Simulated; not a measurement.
# Hf4ZrSi4, PBE: a self-consistent calculation at fixed positions

Program: an electronic-structure code (development build), plane waves with its own PAW datasets. The cell is a known structure type with other elements put in, then strained and with its atoms displaced. It was generated, and needn't be a real material.

## Input

Lengths are in Å, energies in eV and positions fractional. Keys for the starting density, mixing and convergence are left out.

```yaml
crystal:
  lattice:
    - [0.009368, 3.803883, -0.01521]
    - [4.955083, -1.889833, 0.017057]
    - [-1.9555, 1.930195, -8.339185]
  atoms:
    - { symbol: Hf, position: [0.130965, 0.811778, 0.596076] }
    - { symbol: Hf, position: [0.903637, 0.192304, 0.373321] }
    - { symbol: Hf, position: [0.759631, 0.369598, 0.847023] }
    - { symbol: Hf, position: [0.340476, 0.728127, 0.138494] }
    - { symbol: Zr, position: [0.039623, 0.034184, 0.007005] }
    - { symbol: Si, position: [0.440723, 0.423233, 0.600038] }
    - { symbol: Si, position: [0.63691, 0.651449, 0.379141] }
    - { symbol: Si, position: [0.48674, 0.828044, 0.830544] }
    - { symbol: Si, position: [0.541169, 0.229626, 0.148646] }
kpoints:
  mp_grid: { grid: [5, 4, 2], shift: [0.0, 0.5, 0.5] }
magnetization:
  spin_polarized: false
scf:
  occupations: { method: fermi_dirac }
  lower_state_search: "off"
hamiltonian:
  pseudopotentials: { kind: paw }
  xc: pbe
basis:
  ecutwfc: 420
```

## Result

- Free energy: -69615.9727 eV per cell, -7735.1081 eV per atom (its zero depends on the PAW datasets)
- Energy extrapolated to zero smearing: -69615.8896 eV per cell
- Valence electrons: 132
- k-points at the start of the run: 20
- Spin: not polarised

Electrons near each atom are the smooth valence density's integral over a sphere (radii in Å: Hf 1.40, Zr 1.40, Si 1.40). The spheres may overlap, only waves up to 11 Å⁻¹ are summed, and the values aren't ionic charges.

| Atom | Electrons |
|---|---|
| Hf 1 | 24.11 |
| Hf 2 | 24.07 |
| Hf 3 | 23.99 |
| Hf 4 | 24.17 |
| Zr 5 | 10.87 |
| Si 6 | 3.70 |
| Si 7 | 3.72 |
| Si 8 | 3.89 |
| Si 9 | 4.15 |

Long-wave Fourier components of the smooth valence density, as its integral over the cell times exp(-iG·r), in electrons:

| h k l | d, Å | Re | Im |
|---|---|---|---|
| 0 0 1 | 8.328 | 1.85 | -2.83 |
| 0 1 0 | 4.826 | 4.82 | 4.17 |
| 0 1 -1 | 4.669 | -12.0 | 10.2 |
| 0 0 2 | 4.164 | 3.55 | -0.52 |
| 0 1 1 | 3.811 | -8.70 | -10.0 |
| 0 1 -2 | 3.589 | -48.4 | 15.9 |
| 1 0 0 | 3.525 | 20.8 | -1.06 |
| 1 -1 1 | 3.520 | 36.4 | -1.12 |
| 1 0 1 | 3.416 | -30.9 | 6.74 |
| 1 -1 0 | 3.392 | -32.7 | 0.99 |
| 1 -1 2 | 3.112 | -0.95 | -2.03 |
| 1 0 -1 | 3.100 | -9.32 | -1.75 |
| 1 0 2 | 2.889 | -41.0 | 3.39 |
| 1 -1 -1 | 2.863 | -39.4 | 4.16 |

This state isn't known to be the ground state.
